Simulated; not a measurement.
# SeO2Dy2, a composed functional: a self-consistent calculation at fixed positions

Program: an electronic-structure code (development build), plane waves with its own PAW datasets. The cell is a known structure type with other elements put in, then strained and with its atoms displaced. It was generated, and needn't be a real material.

## Input

Lengths are in Å, energies in eV and positions fractional. Keys for the starting density, mixing and convergence are left out.

```yaml
crystal:
  lattice:
    - [3.862883, -0.012471, 0.019199]
    - [-1.942242, 3.262988, -0.027247]
    - [0.033976, -0.036061, 6.813265]
  atoms:
    - { symbol: Se, position: [0.967779, 0.992777, 0.018492] }
    - { symbol: O, position: [0.320538, 0.683219, 0.608494] }
    - { symbol: O, position: [0.654861, 0.300331, 0.393834] }
    - { symbol: Dy, position: [0.322531, 0.667335, 0.300311] }
    - { symbol: Dy, position: [0.688753, 0.328647, 0.716182] }
kpoints:
  mp_grid: { grid: [5, 6, 3], shift: [0.5, 0.5, 0.0] }
magnetization:
  spin_polarized: false
scf:
  occupations: { method: cold, width: 0.0169 }
  lower_state_search: "off"
hamiltonian:
  pseudopotentials: { kind: paw }
  xc: { exchange: { rpbe: 0.24, b88: 0.76 }, correlation: vwn5 }
basis:
  ecutwfc: 420
```

## Result

- Free energy: -28089.4991 eV per cell, -5617.8998 eV per atom (its zero depends on the PAW datasets)
- Energy extrapolated to zero smearing: -28089.4991 eV per cell
- Valence electrons: 68
- k-points at the start of the run: 45
- Spin: not polarised

Electrons near each atom are the smooth valence density's integral over a sphere (radii in Å: Se 1.40, O 0.95, Dy 1.40). The spheres may overlap, only waves up to 11 Å⁻¹ are summed, and the values aren't ionic charges.

| Atom | Electrons |
|---|---|
| Se 1 | 15.24 |
| O 2 | 5.78 |
| O 3 | 5.76 |
| Dy 4 | 18.11 |
| Dy 5 | 18.02 |

Long-wave Fourier components of the smooth valence density, as its integral over the cell times exp(-iG·r), in electrons:

| h k l | d, Å | Re | Im |
|---|---|---|---|
| 0 0 1 | 6.813 | -3.60 | -1.18 |
| 0 0 2 | 3.406 | -9.89 | -0.31 |
| 1 -1 0 | 3.332 | -10.9 | 2.46 |
| 1 0 0 | 3.313 | -4.46 | 2.37 |
| 0 1 0 | 3.257 | -4.96 | 0.17 |
| 1 -1 1 | 3.010 | 34.6 | -1.90 |
| 1 0 1 | 2.983 | -0.04 | 3.24 |
| 1 -1 -1 | 2.977 | 3.98 | 3.22 |
| 1 0 -1 | 2.976 | 33.9 | 3.73 |
| 0 1 -1 | 2.950 | 0.70 | 1.07 |
| 0 1 1 | 2.926 | 32.2 | -1.82 |
| 1 -1 2 | 2.399 | 16.3 | -0.99 |
| 1 0 2 | 2.379 | 18.7 | -3.07 |
| 1 0 -2 | 2.371 | 11.6 | 4.20 |

This state isn't known to be the ground state.
